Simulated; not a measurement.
# Cd2Se4O10, a composed functional: a self-consistent calculation at fixed positions

Program: an electronic-structure code (development build), plane waves with its own PAW datasets. The cell is strained, with displaced atoms. It was generated, and needn't be a real material.

## Input

Lengths are in Å, energies in eV and positions fractional. Keys for the starting density, mixing and convergence are left out.

```yaml
crystal:
  lattice:
    - [3.873952, 5.442869, -0.00022]
    - [3.969682, -5.510732, -0.118013]
    - [2.964318, -0.079569, -5.253847]
  atoms:
    - { symbol: Cd, position: [0.587263, 0.410897, 0.750128] }
    - { symbol: Cd, position: [0.417729, 0.595576, 0.252063] }
    - { symbol: Se, position: [0.283479, 0.999978, 0.380989] }
    - { symbol: Se, position: [0.996854, 0.714878, 0.116066] }
    - { symbol: Se, position: [0.712347, 0.997996, 0.619183] }
    - { symbol: Se, position: [0.005631, 0.283687, 0.877906] }
    - { symbol: O, position: [0.473749, 0.920476, 0.278937] }
    - { symbol: O, position: [0.085253, 0.527147, 0.224797] }
    - { symbol: O, position: [0.527138, 0.080151, 0.727824] }
    - { symbol: O, position: [0.916718, 0.476537, 0.780142] }
    - { symbol: O, position: [0.404323, 0.266132, 0.185018] }
    - { symbol: O, position: [0.724856, 0.595091, 0.317321] }
    - { symbol: O, position: [0.594966, 0.717709, 0.817964] }
    - { symbol: O, position: [0.276156, 0.406512, 0.683059] }
    - { symbol: O, position: [0.088572, 0.912433, 0.253333] }
    - { symbol: O, position: [0.900761, 0.08068, 0.756971] }
kpoints:
  mp_grid: { grid: [3, 3, 4], shift: [0.0, 0.5, 0.0] }
magnetization:
  spin_polarized: false
scf:
  occupations: { method: fermi_dirac }
  lower_state_search: "off"
hamiltonian:
  pseudopotentials: { kind: paw }
  xc: { exchange: r2scan, correlation: pbesol }
basis:
  ecutwfc: 500
```

## Result

- Free energy: -44177.6250 eV per cell, -2761.1016 eV per atom (its zero depends on the PAW datasets)
- Energy extrapolated to zero smearing: -44177.6250 eV per cell
- Valence electrons: 164
- k-points at the start of the run: 19
- Spin: not polarised

Electrons near each atom are the smooth valence density's integral over a sphere (radii in Å: Cd 1.40, Se 1.40, O 0.95). The spheres may overlap, only waves up to 11 Å⁻¹ are summed, and the values aren't ionic charges.

| Atom | Electrons |
|---|---|
| Cd 1 | 18.75 |
| Cd 2 | 18.73 |
| Se 3 | 17.65 |
| Se 4 | 17.06 |
| Se 5 | 17.28 |
| Se 6 | 17.15 |
| O 7 | 5.95 |
| O 8 | 5.90 |
| O 9 | 5.94 |
| O 10 | 5.89 |
| O 11 | 5.96 |
| O 12 | 5.92 |
| O 13 | 5.87 |
| O 14 | 5.94 |
| O 15 | 5.90 |
| O 16 | 5.91 |

Long-wave Fourier components of the smooth valence density, as its integral over the cell times exp(-iG·r), in electrons:

| h k l | d, Å | Re | Im |
|---|---|---|---|
| 0 1 0 | 5.772 | -10.1 | 1.04 |
| 1 0 0 | 5.748 | -11.8 | 0.44 |
| 1 -1 0 | 5.475 | 3.48 | -0.27 |
| 0 0 1 | 5.208 | 0.01 | 0.34 |
| 0 1 1 | 5.160 | 20.4 | -0.99 |
| 1 0 1 | 5.046 | -18.8 | 0.55 |
| 1 1 1 | 3.867 | -2.49 | 0.34 |
| 1 -1 -1 | 3.813 | 20.2 | -0.65 |
| 1 -1 1 | 3.735 | -19.3 | 0.05 |
| 1 1 0 | 3.387 | 4.85 | -0.61 |
| 1 0 -1 | 3.244 | 56.7 | 0.19 |
| 0 1 -1 | 3.224 | -56.5 | 0.45 |
| 1 -2 0 | 3.220 | -22.7 | -0.06 |
| 2 -1 0 | 3.207 | -22.7 | -0.03 |

This state isn't known to be the ground state.
